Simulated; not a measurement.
# Cl6K2Ti, PBE: a self-consistent calculation at fixed positions

Program: an electronic-structure code (development build), plane waves with its own PAW datasets. The cell is a slab in vacuum. It was generated, and needn't be a real material.

## Input

Lengths are in Å, energies in eV and positions fractional. Keys for the starting density, mixing and convergence are left out.

```yaml
crystal:
  lattice:
    - [7.124667, 0.0, 0.0]
    - [3.323118, -6.175113, 0.0]
    - [0.0, 0.0, 21.43226748]
  atoms:
    - { symbol: Cl, position: [0.88183, 0.352035, 0.45868746] }
    - { symbol: Cl, position: [0.524196, 0.556322, 0.60340174] }
    - { symbol: Cl, position: [0.525948, 0.051571, 0.59681257] }
    - { symbol: Cl, position: [0.903824, 0.879192, 0.46636306] }
    - { symbol: Cl, position: [0.350829, 0.902808, 0.46258731] }
    - { symbol: Cl, position: [0.038629, 0.549966, 0.60037133] }
    - { symbol: K, position: [0.372105, 0.370662, 0.4638023] }
    - { symbol: K, position: [0.062095, 0.03979, 0.59656957] }
    - { symbol: Ti, position: [0.042875, 0.061984, 0.39659826] }
kpoints:
  mp_grid: { grid: [3, 3, 1], shift: [0.5, 0.0, 0.0] }
magnetization:
  spin_polarized: false
scf:
  occupations: { method: gaussian, width: 0.0329 }
  lower_state_search: "off"
hamiltonian:
  pseudopotentials: { kind: paw }
  xc: pbe
efield:
  axis: 3
  dipole_correction: true
  amplitude: 0.234
basis:
  ecutwfc: 420
```

## Result

- Free energy: -12059.2739 eV per cell, -1339.9193 eV per atom (its zero depends on the PAW datasets)
- Energy extrapolated to zero smearing: -12059.2624 eV per cell
- Valence electrons: 72
- k-points at the start of the run: 5
- Spin: not polarised

Electrons near each atom are the smooth valence density's integral over a sphere (radii in Å: Cl 1.28, K 1.40, Ti 1.40). The spheres may overlap, only waves up to 11 Å⁻¹ are summed, and the values aren't ionic charges.

| Atom | Electrons |
|---|---|
| Cl 1 | 6.20 |
| Cl 2 | 5.97 |
| Cl 3 | 6.00 |
| Cl 4 | 6.13 |
| Cl 5 | 6.15 |
| Cl 6 | 6.00 |
| K 7 | 7.77 |
| K 8 | 7.77 |
| Ti 9 | 10.75 |

Long-wave Fourier components of the smooth valence density, as its integral over the cell times exp(-iG·r), in electrons:

| h k l | d, Å | Re | Im |
|---|---|---|---|
| 0 0 1 | 21.432 | -62.2 | 3.43 |
| 0 0 2 | 10.716 | 37.5 | -3.51 |
| 0 0 3 | 7.144 | -8.75 | -1.36 |
| 1 0 0 | 6.274 | 11.3 | -7.78 |
| 0 1 0 | 6.175 | 11.5 | -6.19 |
| 1 1 0 | 6.067 | 10.0 | -6.24 |
| 1 0 1 | 6.021 | -9.93 | 0.86 |
| 1 0 -1 | 6.021 | -8.32 | 12.6 |
| 0 1 1 | 5.934 | -12.8 | 0.16 |
| 0 1 -1 | 5.934 | -6.22 | 10.6 |
| 1 1 1 | 5.838 | -11.2 | -0.06 |
| 1 1 -1 | 5.838 | -5.03 | 9.24 |
| 1 0 2 | 5.414 | 4.94 | 4.84 |
| 1 0 -2 | 5.414 | 2.21 | -12.8 |

This state isn't known to be the ground state.
